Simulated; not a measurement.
# YCo2Si2, HSE06: a self-consistent calculation at fixed positions

Program: an electronic-structure code (development build), plane waves with its own PAW datasets. The cell is a known structure type with other elements put in, then strained and with its atoms displaced. It was generated, and needn't be a real material.

## Input

Lengths are in Å, energies in eV and positions fractional. Keys for the starting density, mixing and convergence are left out.

```yaml
crystal:
  lattice:
    - [-0.025577, 4.088128, -0.004796]
    - [4.013913, -0.025577, -0.018708]
    - [2.017045, 2.03714, -4.984133]
  atoms:
    - { symbol: "Y", position: [0.924458, 0.925972, 0.05061] }
    - { symbol: Co, position: [0.727846, 0.181898, 0.512741] }
    - { symbol: Co, position: [0.29678, 0.74322, 0.526603] }
    - { symbol: Si, position: [0.327467, 0.393567, 0.258441] }
    - { symbol: Si, position: [0.614191, 0.683004, 0.730319] }
kpoints:
  mp_grid: { grid: [3, 3, 2], shift: [0, 0, 0] }
magnetization:
  spin_polarized: false
scf:
  occupations: { method: gaussian, width: 0.0108 }
hamiltonian:
  pseudopotentials: { kind: paw }
  xc: hse06
basis:
  ecutwfc: 420
```

## Result

The hybrid ran on the mesh above. Its free energy and density were then corrected to a 5×5×4 mesh, by adding the change that a PBE run showed between the two meshes.

- Free energy: -15372.4025 eV per cell, -3074.4805 eV per atom (its zero depends on the PAW datasets)
- Valence electrons: 53
- k-points at the start of the run: 10
- Spin: not polarised

Electrons near each atom are the smooth valence density's integral over a sphere (radii in Å: Y 1.40, Co 1.39, Si 1.40). The spheres may overlap, only waves up to 11 Å⁻¹ are summed, and the values aren't ionic charges.

| Atom | Electrons |
|---|---|
| Y 1 | 8.79 |
| Co 2 | 17.19 |
| Co 3 | 17.07 |
| Si 4 | 3.52 |
| Si 5 | 4.49 |

Long-wave Fourier components of the smooth valence density, as its integral over the cell times exp(-iG·r), in electrons:

| h k l | d, Å | Re | Im |
|---|---|---|---|
| 0 0 1 | 4.972 | -22.9 | 1.21 |
| 1 0 1 | 3.784 | 11.1 | -1.02 |
| 1 0 0 | 3.778 | -2.42 | 3.12 |
| 0 1 1 | 3.734 | -2.64 | 0.80 |
| 0 1 0 | 3.710 | 8.95 | 4.72 |
| 1 -1 0 | 2.882 | -17.0 | 8.66 |
| 1 1 1 | 2.846 | -16.4 | 2.00 |
| 1 0 2 | 2.578 | -1.48 | 1.85 |
| 1 0 -1 | 2.572 | 8.01 | 3.41 |
| 0 1 2 | 2.567 | 11.5 | -0.97 |
| 0 1 -1 | 2.544 | 0.63 | 1.39 |
| 1 -1 -1 | 2.499 | 26.2 | -3.12 |
| 1 -1 1 | 2.488 | 24.2 | -11.0 |
| 0 0 2 | 2.486 | 23.9 | -8.06 |

This state isn't known to be the ground state.
